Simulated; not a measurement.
# Rb2F6V2, r2SCAN +U: a self-consistent calculation at fixed positions

Program: an electronic-structure code (development build), plane waves with its own PAW datasets. The cell matches entry 4344528 of the Crystallography Open Database, at 1.004 times its volume per atom.

## Input

Lengths are in Å, energies in eV and positions fractional. Keys for the starting density, mixing and convergence are left out.

```yaml
crystal:
  lattice:
    - [4.18792834, 0.0, 0.0]
    - [0.0, 8.37585668, 0.0]
    - [0.0, 0.0, 4.18792834]
  atoms:
    - { symbol: Rb, position: [0.0, 0.0, 0.0] }
    - { symbol: Rb, position: [0.0, 0.5, 0.0] }
    - { symbol: F, position: [0.5, 0.25, 0.0] }
    - { symbol: F, position: [0.5, 0.75, 0.0] }
    - { symbol: F, position: [0.0, 0.25, 0.5] }
    - { symbol: F, position: [0.0, 0.75, 0.5] }
    - { symbol: F, position: [0.5, 0.0, 0.5] }
    - { symbol: F, position: [0.5, 0.5, 0.5] }
    - { symbol: V, position: [0.5, 0.25, 0.5], spin: 2.0 }
    - { symbol: V, position: [0.5, 0.75, 0.5], spin: -2.0 }
kpoints:
  mp_grid: { grid: [4, 2, 4], shift: [0.5, 0.0, 0.5] }
magnetization:
  spin_polarized: true
scf:
  occupations: { method: fermi_dirac }
hamiltonian:
  pseudopotentials: { kind: paw }
  xc: r2scan
  hubbard:
    projectors: all-electron-ortho-atomic
    sites: [{ species: V, l: d, u_eff: 6.52 }]
basis:
  ecutwfc: 500
```

## Result

- Free energy: -17259.3633 eV per cell, -1725.9363 eV per atom (its zero depends on the PAW datasets)
- Energy extrapolated to zero smearing: -17259.3633 eV per cell
- Valence electrons: 86
- k-points at the start of the run: 6
- Spin: collinear
- Total spin moment of the cell: about 0.0 μB

Electrons near each atom are the smooth valence density's integral over a sphere (radii in Å: Rb 1.40, F 0.96, V 1.40). The spheres may overlap, only waves up to 11 Å⁻¹ are summed, and the values aren't ionic charges. The spin moments are the program's own, from other spheres that don't overlap.

| Atom | Electrons | Spin moment, μB |
|---|---|---|
| Rb 1 | 7.49 | 0.00 |
| Rb 2 | 7.49 | 0.00 |
| F 3 | 6.78 | 0.02 |
| F 4 | 6.78 | -0.02 |
| F 5 | 6.78 | 0.02 |
| F 6 | 6.78 | -0.02 |
| F 7 | 6.78 | 0.00 |
| F 8 | 6.78 | 0.00 |
| V 9 | 12.13 | 2.31 |
| V 10 | 12.13 | -2.31 |

Long-wave Fourier components of the smooth valence density, as its integral over the cell times exp(-iG·r), in electrons:

| h k l | d, Å | Re | Im |
|---|---|---|---|
| 0 0 1 | 4.188 | -20.9 | 0.00 |
| 0 2 0 | 4.188 | -20.9 | 0.00 |
| 1 0 0 | 4.188 | -20.9 | 0.00 |
| 0 2 1 | 2.961 | 13.7 | 0.00 |
| 0 2 -1 | 2.961 | 13.7 | 0.00 |
| 1 0 1 | 2.961 | 13.7 | 0.00 |
| 1 0 -1 | 2.961 | 13.7 | 0.00 |
| 1 2 0 | 2.961 | 13.7 | 0.00 |
| 1 -2 0 | 2.961 | 13.7 | 0.00 |
| 1 2 1 | 2.418 | 20.6 | 0.00 |
| 1 2 -1 | 2.418 | 20.6 | 0.00 |
| 1 -2 1 | 2.418 | 20.6 | 0.00 |
| 1 -2 -1 | 2.418 | 20.6 | 0.00 |
| 0 0 2 | 2.094 | 41.8 | 0.00 |

This state isn't known to be the ground state.
